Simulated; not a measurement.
# NiI2, a composed functional: a self-consistent calculation at fixed positions

Program: an electronic-structure code (development build), plane waves with its own PAW datasets. The cell is a known structure type with other elements put in, at an estimated volume. It was generated, and needn't be a real material.

## Input

Lengths are in Å, energies in eV and positions fractional. Keys for the starting density, mixing and convergence are left out.

```yaml
crystal:
  lattice:
    - [4.316302, 0.0, 0.0]
    - [-2.158151, 3.738032, 0.0]
    - [0.0, 0.0, 6.611381]
  atoms:
    - { symbol: Ni, position: [0.0, 0.0, 0.0] }
    - { symbol: I, position: [0.33333, 0.66667, 0.265] }
    - { symbol: I, position: [0.66667, 0.33333, 0.735] }
kpoints:
  mp_grid: { grid: [3, 3, 2], shift: [0, 0, 0] }
magnetization:
  spin_polarized: false
scf:
  occupations: { method: methfessel_paxton, width: 0.0445 }
hamiltonian:
  pseudopotentials: { kind: paw }
  xc:
    exchange: pbe
    correlation: pbe
    exx: { coeff: 0.236, omega: 0.108 }
basis:
  ecutwfc: 420
```

## Result

The hybrid ran on the mesh above. Its free energy and density were then corrected to a 5×5×3 mesh, by adding the change that a PBE run showed between the two meshes.

- Free energy: -20871.1142 eV per cell, -6957.0381 eV per atom (its zero depends on the PAW datasets)
- Valence electrons: 52
- k-points at the start of the run: 6
- Spin: not polarised

Electrons near each atom are the smooth valence density's integral over a sphere (radii in Å: Ni 1.38, I 1.40). The spheres may overlap, only waves up to 11 Å⁻¹ are summed, and the values aren't ionic charges.

| Atom | Electrons |
|---|---|
| Ni 1 | 16.87 |
| I 2 | 14.97 |
| I 3 | 14.97 |

Long-wave Fourier components of the smooth valence density, as the integral over the cell of the density times exp(-iG·r), in electrons:

| h k l | d, Å | Re | Im |
|---|---|---|---|
| 0 0 1 | 6.611 | 14.0 | 0.00 |
| 1 0 0 | 3.738 | 2.92 | 0.00 |
| 1 -1 0 | 3.738 | 2.92 | 0.00 |
| 0 1 0 | 3.738 | 2.92 | 0.00 |
| 0 0 2 | 3.306 | -7.28 | 0.00 |
| 1 0 1 | 3.254 | -3.53 | 0.00 |
| 1 0 -1 | 3.254 | 33.6 | 0.00 |
| 1 -1 1 | 3.254 | 33.6 | 0.00 |
| 1 -1 -1 | 3.254 | -3.53 | 0.00 |
| 0 1 1 | 3.254 | 33.6 | 0.00 |
| 0 1 -1 | 3.254 | -3.53 | 0.00 |
| 1 0 2 | 2.476 | 23.2 | 0.00 |
| 1 0 -2 | 2.476 | 17.8 | 0.00 |
| 1 -1 2 | 2.476 | 17.8 | 0.00 |

This state isn't known to be the ground state. Spin polarisation was switched off, and a magnetic state may lie much lower.
